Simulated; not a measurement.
# O4YClTl2, r2SCAN: a self-consistent calculation at fixed positions

Program: an electronic-structure code (development build), plane waves with its own PAW datasets. The cell is a known structure type with other elements put in, at an estimated volume. It was generated, and needn't be a real material.

## Input

Lengths are in Å, energies in eV and positions fractional. Keys for the starting density, mixing and convergence are left out.

```yaml
crystal:
  lattice:
    - [3.860524, 0.0, 0.0]
    - [0.0, 3.860524, 0.0]
    - [0.0, 0.0, 8.910908]
  atoms:
    - { symbol: O, position: [0.5, 0.0, 0.846] }
    - { symbol: O, position: [0.0, 0.5, 0.846] }
    - { symbol: O, position: [0.5, 0.0, 0.154] }
    - { symbol: O, position: [0.0, 0.5, 0.154] }
    - { symbol: "Y", position: [0.0, 0.0, 0.0] }
    - { symbol: Cl, position: [0.0, 0.0, 0.5] }
    - { symbol: Tl, position: [0.5, 0.5, 0.7193] }
    - { symbol: Tl, position: [0.5, 0.5, 0.2807] }
kpoints:
  mp_grid: { grid: [5, 5, 2], shift: [0.0, 0.0, 0.5] }
magnetization:
  spin_polarized: false
scf:
  occupations: { method: cold, width: 0.027 }
  lower_state_search: "off"
hamiltonian:
  pseudopotentials: { kind: paw }
  xc: r2scan
basis:
  ecutwfc: 500
```

## Result

- Free energy: -30136.4629 eV per cell, -3767.0579 eV per atom (its zero depends on the PAW datasets)
- Energy extrapolated to zero smearing: -30136.4626 eV per cell
- Valence electrons: 68
- k-points at the start of the run: 6
- Spin: not polarised

Electrons near each atom are the smooth valence density's integral over a sphere (radii in Å: O 0.95, Y 1.40, Cl 1.28, Tl 1.40). The spheres may overlap, only waves up to 11 Å⁻¹ are summed, and the values aren't ionic charges.

| Atom | Electrons |
|---|---|
| O 1 | 5.65 |
| O 2 | 5.65 |
| O 3 | 5.65 |
| O 4 | 5.65 |
| Y 5 | 8.89 |
| Cl 6 | 6.11 |
| Tl 7 | 11.18 |
| Tl 8 | 11.18 |

Long-wave Fourier components of the smooth valence density, as its integral over the cell times exp(-iG·r), in electrons:

| h k l | d, Å | Re | Im |
|---|---|---|---|
| 0 0 1 | 8.911 | 12.1 | 0.00 |
| 0 0 2 | 4.455 | -12.5 | 0.00 |
| 0 1 0 | 3.861 | -5.58 | 0.00 |
| 1 0 0 | 3.861 | -5.58 | 0.00 |
| 0 1 1 | 3.542 | 5.04 | 0.00 |
| 0 1 -1 | 3.542 | 5.04 | 0.00 |
| 1 0 1 | 3.542 | 5.04 | 0.00 |
| 1 0 -1 | 3.542 | 5.04 | 0.00 |
| 0 0 3 | 2.970 | -8.27 | 0.00 |
| 0 1 2 | 2.918 | 20.9 | 0.00 |
| 0 1 -2 | 2.918 | 20.9 | 0.00 |
| 1 0 2 | 2.918 | 20.9 | 0.00 |
| 1 0 -2 | 2.918 | 20.9 | 0.00 |
| 1 1 0 | 2.730 | 3.16 | 0.00 |

This state isn't known to be the ground state.
